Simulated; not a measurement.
# Se4Nb2Na2, r2SCAN with spin-orbit coupling: a self-consistent calculation at fixed positions

Program: an electronic-structure code (development build), plane waves with its own PAW datasets. The cell is strained, with displaced atoms. It was generated, and needn't be a real material.

## Input

Lengths are in Å, energies in eV and positions fractional. Keys for the starting density, mixing and convergence are left out.

```yaml
crystal:
  lattice:
    - [1.764552, 3.058092, 0.036299]
    - [-1.651648, 2.992907, 0.044237]
    - [-0.03509, 0.205545, 15.976008]
  atoms:
    - { symbol: Se, position: [0.384645, 0.270624, 0.164174] }
    - { symbol: Se, position: [0.713006, 0.591531, 0.646267] }
    - { symbol: Se, position: [0.285956, 0.462062, 0.370032] }
    - { symbol: Se, position: [0.720397, 0.585406, 0.851554] }
    - { symbol: Nb, position: [0.026901, 0.983719, 0.253844], spin: 1, spin_axis: [-0.0022, 0.01286, 0.99991] }
    - { symbol: Nb, position: [0.952101, 0.019578, 0.763921], spin: 1, spin_axis: [-0.0022, 0.01286, 0.99991] }
    - { symbol: Na, position: [0.843088, 0.073188, 0.988924] }
    - { symbol: Na, position: [0.175096, 0.877759, 0.498478] }
kpoints:
  mp_grid: { grid: [6, 6, 2], shift: [0.0, 0.5, 0.5] }
magnetization:
  noncollinear: true
  spin_orbit: true
scf:
  occupations: { method: fermi_dirac }
hamiltonian:
  pseudopotentials: { kind: paw_fr }
  xc: r2scan
basis:
  ecutwfc: 500
```

## Result

- Free energy: -33998.3947 eV per cell, -4249.7993 eV per atom (its zero depends on the PAW datasets)
- Energy extrapolated to zero smearing: -33998.3800 eV per cell
- Valence electrons: 108
- k-points at the start of the run: 72
- Spin: spinor wavefunctions, with every site's spin moment under 0.01 μB

Electrons near each atom are the smooth valence density's integral over a sphere (radii in Å: Se 1.40, Nb 1.40, Na 1.40). The spheres may overlap, only waves up to 11 Å⁻¹ are summed, and the values aren't ionic charges.

| Atom | Electrons |
|---|---|
| Se 1 | 15.44 |
| Se 2 | 15.15 |
| Se 3 | 15.28 |
| Se 4 | 15.65 |
| Nb 5 | 11.56 |
| Nb 6 | 11.65 |
| Na 7 | 8.28 |
| Na 8 | 8.39 |

Long-wave Fourier components of the smooth valence density, as the integral over the cell of the density times exp(-iG·r), in electrons:

| h k l | d, Å | Re | Im |
|---|---|---|---|
| 0 0 1 | 15.972 | -2.11 | 0.66 |
| 0 0 2 | 7.986 | -22.9 | 5.57 |
| 0 0 3 | 5.324 | -5.48 | 2.08 |
| 0 0 4 | 3.993 | -10.2 | 6.96 |
| 0 0 5 | 3.194 | 14.2 | -1.85 |
| 1 1 0 | 3.023 | 11.9 | 1.34 |
| 1 0 0 | 3.022 | 4.72 | 3.98 |
| 1 1 1 | 2.985 | 27.0 | 2.56 |
| 1 0 1 | 2.974 | -35.6 | 20.4 |
| 1 0 -1 | 2.965 | 33.2 | 10.0 |
| 1 1 -1 | 2.956 | -33.1 | 3.24 |
| 0 1 0 | 2.926 | -6.48 | -0.33 |
| 0 1 1 | 2.887 | -10.1 | -17.0 |
| 0 1 -1 | 2.869 | 25.9 | -6.11 |

This state isn't known to be the ground state.
